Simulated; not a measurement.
# Eu2F2Ag2, PBE: a self-consistent calculation at fixed positions

Program: an electronic-structure code (development build), plane waves with its own PAW datasets. The cell is a known structure type with other elements put in, then strained and with its atoms displaced. It was generated, and needn't be a real material.

## Input

Lengths are in Å, energies in eV and positions fractional. Keys for the starting density, mixing and convergence are left out.

```yaml
crystal:
  lattice:
    - [2.124585, 3.675972, -0.001175]
    - [-2.124881, 3.676143, 0.001317]
    - [-0.004473, 0.000147, 7.621434]
  atoms:
    - { symbol: Eu, position: [0.032487, 0.975532, 0.996326] }
    - { symbol: Eu, position: [0.013457, 0.99796, 0.516022] }
    - { symbol: F, position: [0.32094, 0.320601, 0.239816] }
    - { symbol: F, position: [0.65624, 0.6767, 0.725816] }
    - { symbol: Ag, position: [0.322543, 0.32322, 0.745316] }
    - { symbol: Ag, position: [0.683745, 0.687588, 0.255275] }
kpoints:
  mp_grid: { grid: [5, 5, 3], shift: [0.0, 0.0, 0.5] }
magnetization:
  spin_polarized: false
scf:
  occupations: { method: fermi_dirac }
  lower_state_search: "off"
hamiltonian:
  pseudopotentials: { kind: paw }
  xc: pbe
basis:
  ecutwfc: 420
```

## Result

- Free energy: -34317.5936 eV per cell, -5719.5989 eV per atom (its zero depends on the PAW datasets)
- Energy extrapolated to zero smearing: -34316.6874 eV per cell
- Valence electrons: 86
- k-points at the start of the run: 38
- Spin: not polarised

Electrons near each atom are the smooth valence density's integral over a sphere (radii in Å: Eu 1.40, F 0.96, Ag 1.40). The spheres may overlap, only waves up to 11 Å⁻¹ are summed, and the values aren't ionic charges.

| Atom | Electrons |
|---|---|
| Eu 1 | 14.72 |
| Eu 2 | 14.74 |
| F 3 | 6.63 |
| F 4 | 6.64 |
| Ag 5 | 18.18 |
| Ag 6 | 18.12 |

Long-wave Fourier components of the smooth valence density, as its integral over the cell times exp(-iG·r), in electrons:

| h k l | d, Å | Re | Im |
|---|---|---|---|
| 0 0 1 | 7.621 | -1.63 | 1.80 |
| 0 0 2 | 3.811 | -18.1 | -4.22 |
| 0 1 0 | 3.679 | 5.30 | 2.21 |
| 1 0 0 | 3.679 | 4.25 | -3.46 |
| 1 1 0 | 3.676 | -2.88 | -0.91 |
| 0 1 1 | 3.315 | 14.8 | 0.71 |
| 1 0 -1 | 3.314 | -14.2 | -2.53 |
| 0 1 -1 | 3.312 | -13.8 | -0.12 |
| 1 0 1 | 3.312 | 15.3 | -2.18 |
| 1 1 1 | 3.311 | -10.3 | 4.45 |
| 1 1 -1 | 3.311 | 11.9 | -1.90 |
| 0 1 2 | 2.648 | 30.1 | 0.94 |
| 1 0 -2 | 2.648 | 32.0 | -1.91 |
| 1 1 2 | 2.646 | 37.4 | -1.80 |

This state isn't known to be the ground state.
